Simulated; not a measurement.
# FeCl6Rb2F, PBE: a self-consistent calculation at fixed positions

Program: an electronic-structure code (development build), plane waves with its own PAW datasets. The cell is a known structure type with other elements put in, at an estimated volume. It was generated, and needn't be a real material.

## Input

Lengths are in Å, energies in eV and positions fractional. Keys for the starting density, mixing and convergence are left out.

```yaml
crystal:
  lattice:
    - [0.0, 4.810508, 4.810508]
    - [4.810508, 0.0, 4.810508]
    - [4.810508, 4.810508, 0.0]
  atoms:
    - { symbol: Fe, position: [0.0, 0.0, 0.0] }
    - { symbol: Cl, position: [0.7843, 0.2157, 0.2157] }
    - { symbol: Cl, position: [0.2157, 0.7843, 0.2157] }
    - { symbol: Cl, position: [0.2157, 0.7843, 0.7843] }
    - { symbol: Cl, position: [0.7843, 0.2157, 0.7843] }
    - { symbol: Cl, position: [0.2157, 0.2157, 0.7843] }
    - { symbol: Cl, position: [0.7843, 0.7843, 0.2157] }
    - { symbol: Rb, position: [0.25, 0.25, 0.25] }
    - { symbol: Rb, position: [0.75, 0.75, 0.75] }
    - { symbol: F, position: [0.5, 0.5, 0.5] }
kpoints:
  mp_grid: { grid: [3, 3, 3], shift: [0.0, 0.0, 0.0] }
magnetization:
  spin_polarized: false
scf:
  occupations: { method: fermi_dirac, width: 0.0145 }
  lower_state_search: "off"
hamiltonian:
  pseudopotentials: { kind: paw }
  xc: pbe
basis:
  ecutwfc: 420
```

## Result

- Free energy: -18306.2664 eV per cell, -1830.6266 eV per atom (its zero depends on the PAW datasets)
- Energy extrapolated to zero smearing: -18306.2545 eV per cell
- Valence electrons: 83
- k-points at the start of the run: 4
- Spin: not polarised

Electrons near each atom are the smooth valence density's integral over a sphere (radii in Å: Fe 1.40, Cl 1.28, Rb 1.40, F 0.96). The spheres may overlap, only waves up to 11 Å⁻¹ are summed, and the values aren't ionic charges.

| Atom | Electrons |
|---|---|
| Fe 1 | 17.38 |
| Cl 2 | 6.31 |
| Cl 3 | 6.31 |
| Cl 4 | 6.31 |
| Cl 5 | 6.31 |
| Cl 6 | 6.31 |
| Cl 7 | 6.31 |
| Rb 8 | 7.46 |
| Rb 9 | 7.46 |
| F 10 | 6.51 |

Long-wave Fourier components of the smooth valence density, as its integral over the cell times exp(-iG·r), in electrons:

| h k l | d, Å | Re | Im |
|---|---|---|---|
| 1 1 1 | 5.555 | 14.9 | 0.00 |
| 0 0 1 | 5.555 | 14.9 | 0.00 |
| 0 1 0 | 5.555 | 14.9 | 0.00 |
| 1 0 0 | 5.555 | 14.9 | 0.00 |
| 0 1 1 | 4.811 | 19.2 | 0.00 |
| 1 0 1 | 4.811 | 19.2 | 0.00 |
| 1 1 0 | 4.811 | 19.2 | 0.00 |
| 0 1 -1 | 3.401 | 20.8 | 0.00 |
| 1 0 -1 | 3.401 | 20.8 | 0.00 |
| 1 1 2 | 3.401 | 20.8 | 0.00 |
| 1 2 1 | 3.401 | 20.8 | 0.00 |
| 1 -1 0 | 3.401 | 20.8 | 0.00 |
| 2 1 1 | 3.401 | 20.8 | 0.00 |
| 0 1 2 | 2.901 | 4.53 | 0.00 |

This state isn't known to be the ground state.
